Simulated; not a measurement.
# Nd2Ge5Cr2, PBEsol: a self-consistent calculation at fixed positions

Program: an electronic-structure code (development build), plane waves with its own PAW datasets. The cell is a crystal's, with a point defect. It was generated, and needn't be a real material.

## Input

Lengths are in Å, energies in eV and positions fractional. Keys for the starting density, mixing and convergence are left out.

```yaml
crystal:
  lattice:
    - [6.010419, -0.096203, -0.276247]
    - [-3.088524, 5.291327, 0.157518]
    - [-0.256633, 0.020804, 5.717843]
  atoms:
    - { symbol: Nd, position: [0.329943, 0.635056, 0.763158] }
    - { symbol: Nd, position: [0.660745, 0.303391, 0.256805] }
    - { symbol: Ge, position: [0.203665, 0.386497, 0.2668] }
    - { symbol: Ge, position: [0.821204, 0.175123, 0.764227] }
    - { symbol: Ge, position: [0.797314, 0.593855, 0.751908] }
    - { symbol: Ge, position: [0.20336, 0.809575, 0.288867] }
    - { symbol: Ge, position: [0.373134, 0.188609, 0.721742] }
    - { symbol: Cr, position: [0.00257, 0.004628, 0.030883] }
    - { symbol: Cr, position: [0.980031, 0.990576, 0.514141] }
kpoints:
  mp_grid: { grid: [4, 4, 3], shift: [0.5, 0.5, 0.5] }
magnetization:
  spin_polarized: false
scf:
  occupations: { method: gaussian, width: 0.0121 }
  lower_state_search: "off"
hamiltonian:
  pseudopotentials: { kind: paw }
  xc: pbesol
basis:
  ecutwfc: 420
```

## Result

- Free energy: -42435.7219 eV per cell, -4715.0802 eV per atom (its zero depends on the PAW datasets)
- Energy extrapolated to zero smearing: -42435.7192 eV per cell
- Valence electrons: 126
- k-points at the start of the run: 24
- Spin: not polarised

Electrons near each atom are the smooth valence density's integral over a sphere (radii in Å: Nd 1.40, Ge 1.40, Cr 1.40). The spheres may overlap, only waves up to 11 Å⁻¹ are summed, and the values aren't ionic charges.

| Atom | Electrons |
|---|---|
| Nd 1 | 11.60 |
| Nd 2 | 11.56 |
| Ge 3 | 13.08 |
| Ge 4 | 13.24 |
| Ge 5 | 13.11 |
| Ge 6 | 13.05 |
| Ge 7 | 13.22 |
| Cr 8 | 13.41 |
| Cr 9 | 13.57 |

Long-wave Fourier components of the smooth valence density, as its integral over the cell times exp(-iG·r), in electrons:

| h k l | d, Å | Re | Im |
|---|---|---|---|
| 0 0 1 | 5.700 | -5.01 | 11.2 |
| 1 -1 0 | 5.272 | 10.5 | -6.84 |
| 0 1 0 | 5.241 | 9.02 | -13.6 |
| 1 0 0 | 5.132 | 20.7 | -8.32 |
| 1 -1 -1 | 4.040 | 0.08 | -2.76 |
| 1 0 -1 | 3.965 | 19.2 | 10.1 |
| 0 1 1 | 3.868 | 0.90 | -0.57 |
| 0 1 -1 | 3.848 | -2.90 | -1.10 |
| 1 -1 1 | 3.721 | 0.80 | 9.21 |
| 1 0 1 | 3.679 | -18.2 | -2.74 |
| 1 -2 0 | 3.060 | 6.64 | 1.33 |
| 2 -1 0 | 2.995 | 24.1 | 5.66 |
| 1 1 0 | 2.978 | 25.6 | 6.18 |
| 0 0 2 | 2.850 | -39.7 | 1.43 |

This state isn't known to be the ground state.
